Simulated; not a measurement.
# SbF2, a composed functional: a self-consistent calculation at fixed positions

Program: an electronic-structure code (development build), plane waves with its own PAW datasets. The system is an isolated atom, molecule or cluster in a periodic box.

## Input

Lengths are in Å, energies in eV and positions fractional. Keys for the starting density, mixing and convergence are left out.

```yaml
crystal:
  lattice:
    - [13.276027, 0.0, 0.0]
    - [0.0, 13.276027, 0.0]
    - [0.0, 0.0, 13.276027]
  atoms:
    - { symbol: Sb, position: [0.5, 0.5, 0.5] }
    - { symbol: F, position: [0.609473857, 0.5, 0.575945356] }
    - { symbol: F, position: [0.390526143, 0.5, 0.575945356] }
kpoints:
  mp_grid: { grid: [1, 1, 1], shift: [0, 0, 0] }
magnetization:
  spin_polarized: false
scf:
  occupations: { method: fermi_dirac, width: 0.0265 }
hamiltonian:
  pseudopotentials: { kind: paw }
  xc: { exchange: pbe, correlation: pbe, exx: { coeff: 0.264 } }
basis:
  ecutwfc: 420
```

## Result

- Free energy: -8101.9112 eV per cell, -2700.6371 eV per atom (its zero depends on the PAW datasets)
- Valence electrons: 29
- k-points at the start of the run: 1
- Spin: not polarised

Electrons near each atom are the smooth valence density's integral over a sphere (radii in Å: Sb 1.40, F 0.96). The spheres may overlap, only waves up to 11 Å⁻¹ are summed, and the values aren't ionic charges.

| Atom | Electrons |
|---|---|
| Sb 1 | 13.93 |
| F 2 | 6.83 |
| F 3 | 6.83 |

Long-wave Fourier components of the smooth valence density, as its integral over the cell times exp(-iG·r), in electrons:

| h k l | d, Å | Re | Im |
|---|---|---|---|
| 0 0 1 | 13.276 | -26.7 | 6.46 |
| 0 1 0 | 13.276 | -28.3 | 0.00 |
| 1 0 0 | 13.276 | -25.1 | 0.00 |
| 0 1 1 | 9.388 | 26.1 | -6.38 |
| 0 1 -1 | 9.388 | 26.1 | 6.38 |
| 1 0 1 | 9.388 | 23.3 | -4.88 |
| 1 0 -1 | 9.388 | 23.3 | 4.88 |
| 1 1 0 | 9.388 | 24.5 | 0.00 |
| 1 -1 0 | 9.388 | 24.5 | 0.00 |
| 1 1 1 | 7.665 | -22.7 | 4.82 |
| 1 1 -1 | 7.665 | -22.7 | -4.82 |
| 1 -1 1 | 7.665 | -22.7 | 4.82 |
| 1 -1 -1 | 7.665 | -22.7 | -4.82 |
| 0 0 2 | 6.638 | 20.7 | -11.0 |

This state isn't known to be the ground state.
